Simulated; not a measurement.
# Mo2Pt4, r2SCAN: a self-consistent calculation at fixed positions

Program: an electronic-structure code (development build), plane waves with its own PAW datasets. The cell is strained, with displaced atoms. It was generated, and needn't be a real material.

## Input

Lengths are in Å, energies in eV and positions fractional. Keys for the starting density, mixing and convergence are left out.

```yaml
crystal:
  lattice:
    - [-0.025886, -0.029759, 3.788237]
    - [5.293709, -0.005175, -0.036339]
    - [1.332492, 4.028561, -1.934513]
  atoms:
    - { symbol: Mo, position: [0.02088, 0.993719, 0.003221] }
    - { symbol: Mo, position: [0.008312, 0.504761, 0.008031] }
    - { symbol: Pt, position: [0.343685, 0.329142, 0.694408] }
    - { symbol: Pt, position: [0.350626, 0.811147, 0.70621] }
    - { symbol: Pt, position: [0.648635, 0.169065, 0.297696] }
    - { symbol: Pt, position: [0.632938, 0.681186, 0.277895] }
kpoints:
  mp_grid: { grid: [5, 4, 5], shift: [0.5, 0.5, 0.5] }
magnetization:
  spin_polarized: false
scf:
  occupations: { method: fermi_dirac }
  lower_state_search: "off"
hamiltonian:
  pseudopotentials: { kind: paw }
  xc: r2scan
basis:
  ecutwfc: 500
```

## Result

- Free energy: -60081.2804 eV per cell, -10013.5467 eV per atom (its zero depends on the PAW datasets)
- Energy extrapolated to zero smearing: -60081.2351 eV per cell
- Valence electrons: 100
- k-points at the start of the run: 50
- Spin: not polarised

Electrons near each atom are the smooth valence density's integral over a sphere (radii in Å: Mo 1.40, Pt 1.40). The spheres may overlap, only waves up to 11 Å⁻¹ are summed, and the values aren't ionic charges.

| Atom | Electrons |
|---|---|
| Mo 1 | 13.29 |
| Mo 2 | 13.31 |
| Pt 3 | 17.60 |
| Pt 4 | 17.76 |
| Pt 5 | 17.62 |
| Pt 6 | 17.82 |

Long-wave Fourier components of the smooth valence density, as its integral over the cell times exp(-iG·r), in electrons:

| h k l | d, Å | Re | Im |
|---|---|---|---|
| 0 1 0 | 5.030 | -0.51 | 1.99 |
| 0 0 1 | 4.015 | 5.20 | -1.21 |
| 0 1 1 | 3.760 | -0.18 | 1.07 |
| 1 0 -1 | 3.446 | -11.8 | -1.01 |
| 1 0 0 | 3.405 | -11.8 | -2.75 |
| 1 -1 -1 | 3.051 | 0.22 | -2.10 |
| 1 1 0 | 2.999 | 0.88 | 0.23 |
| 0 1 -1 | 2.748 | -0.03 | 3.20 |
| 1 1 -1 | 2.673 | 0.10 | -2.58 |
| 1 -1 0 | 2.670 | -0.21 | 2.12 |
| 0 2 0 | 2.515 | -9.55 | -0.57 |
| 0 2 1 | 2.512 | -8.93 | -1.74 |
| 1 -1 -2 | 2.244 | -0.44 | -0.75 |
| 1 0 -2 | 2.202 | 37.9 | -1.22 |

This state isn't known to be the ground state.
